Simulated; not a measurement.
# RhPdMn6N2, r2SCAN: a self-consistent calculation at fixed positions

Program: an electronic-structure code (development build), plane waves with its own PAW datasets. The cell is a crystal's, with a point defect. It was generated, and needn't be a real material.

## Input

Lengths are in Å, energies in eV and positions fractional. Keys for the starting density, mixing and convergence are left out.

```yaml
crystal:
  lattice:
    - [4.037207, 0.01963, -4.031352]
    - [0.021168, 4.041697, 0.001538]
    - [4.025202, 0.022706, 4.019347]
  atoms:
    - { symbol: Rh, position: [0.00411, 0.99321, 0.001641] }
    - { symbol: Pd, position: [0.495729, 0.001222, 0.502306] }
    - { symbol: Mn, position: [0.257397, 0.495082, 0.746731] }
    - { symbol: Mn, position: [0.75249, 0.494455, 0.256148] }
    - { symbol: Mn, position: [0.997403, 0.992248, 0.497946] }
    - { symbol: Mn, position: [0.495362, 0.002435, 0.999815] }
    - { symbol: Mn, position: [0.253694, 0.501729, 0.246875] }
    - { symbol: Mn, position: [0.744912, 0.497849, 0.744337] }
    - { symbol: "N", position: [0.9992, 0.509553, 0.499713] }
    - { symbol: "N", position: [0.494974, 0.506984, 0.996878] }
kpoints:
  mp_grid: { grid: [3, 5, 3], shift: [0.5, 0.0, 0.5] }
magnetization:
  spin_polarized: false
scf:
  occupations: { method: fermi_dirac, width: 0.0114 }
  lower_state_search: "off"
hamiltonian:
  pseudopotentials: { kind: paw }
  xc: r2scan
basis:
  ecutwfc: 500
```

## Result

- Free energy: -37588.7416 eV per cell, -3758.8742 eV per atom (its zero depends on the PAW datasets)
- Energy extrapolated to zero smearing: -37588.7394 eV per cell
- Valence electrons: 135
- k-points at the start of the run: 23
- Spin: not polarised

Electrons near each atom are the smooth valence density's integral over a sphere (radii in Å: Rh 1.40, Pd 1.40, Mn 1.40, N 1.02). The spheres may overlap, only waves up to 11 Å⁻¹ are summed, and the values aren't ionic charges.

| Atom | Electrons |
|---|---|
| Rh 1 | 16.03 |
| Pd 2 | 17.24 |
| Mn 3 | 14.64 |
| Mn 4 | 14.57 |
| Mn 5 | 14.60 |
| Mn 6 | 14.58 |
| Mn 7 | 14.62 |
| Mn 8 | 14.58 |
| N 9 | 5.02 |
| N 10 | 5.02 |

Long-wave Fourier components of the smooth valence density, as its integral over the cell times exp(-iG·r), in electrons:

| h k l | d, Å | Re | Im |
|---|---|---|---|
| 1 0 0 | 5.705 | -2.14 | -1.09 |
| 0 0 1 | 5.688 | -2.00 | 0.00 |
| 0 1 0 | 4.042 | -4.86 | 0.44 |
| 1 0 1 | 4.031 | -4.83 | -3.01 |
| 1 0 -1 | 4.025 | -4.83 | -0.10 |
| 1 1 0 | 3.309 | 0.27 | 0.69 |
| 0 1 1 | 3.307 | 0.09 | -0.28 |
| 1 -1 0 | 3.287 | -0.36 | -2.05 |
| 0 1 -1 | 3.282 | -0.38 | -0.01 |
| 1 1 1 | 2.869 | 7.66 | -0.15 |
| 1 -1 -1 | 2.853 | 7.54 | -0.23 |
| 2 0 0 | 2.853 | 7.63 | 2.33 |
| 1 1 -1 | 2.851 | 7.58 | 0.37 |
| 0 0 2 | 2.844 | 7.63 | -0.86 |

This state isn't known to be the ground state.
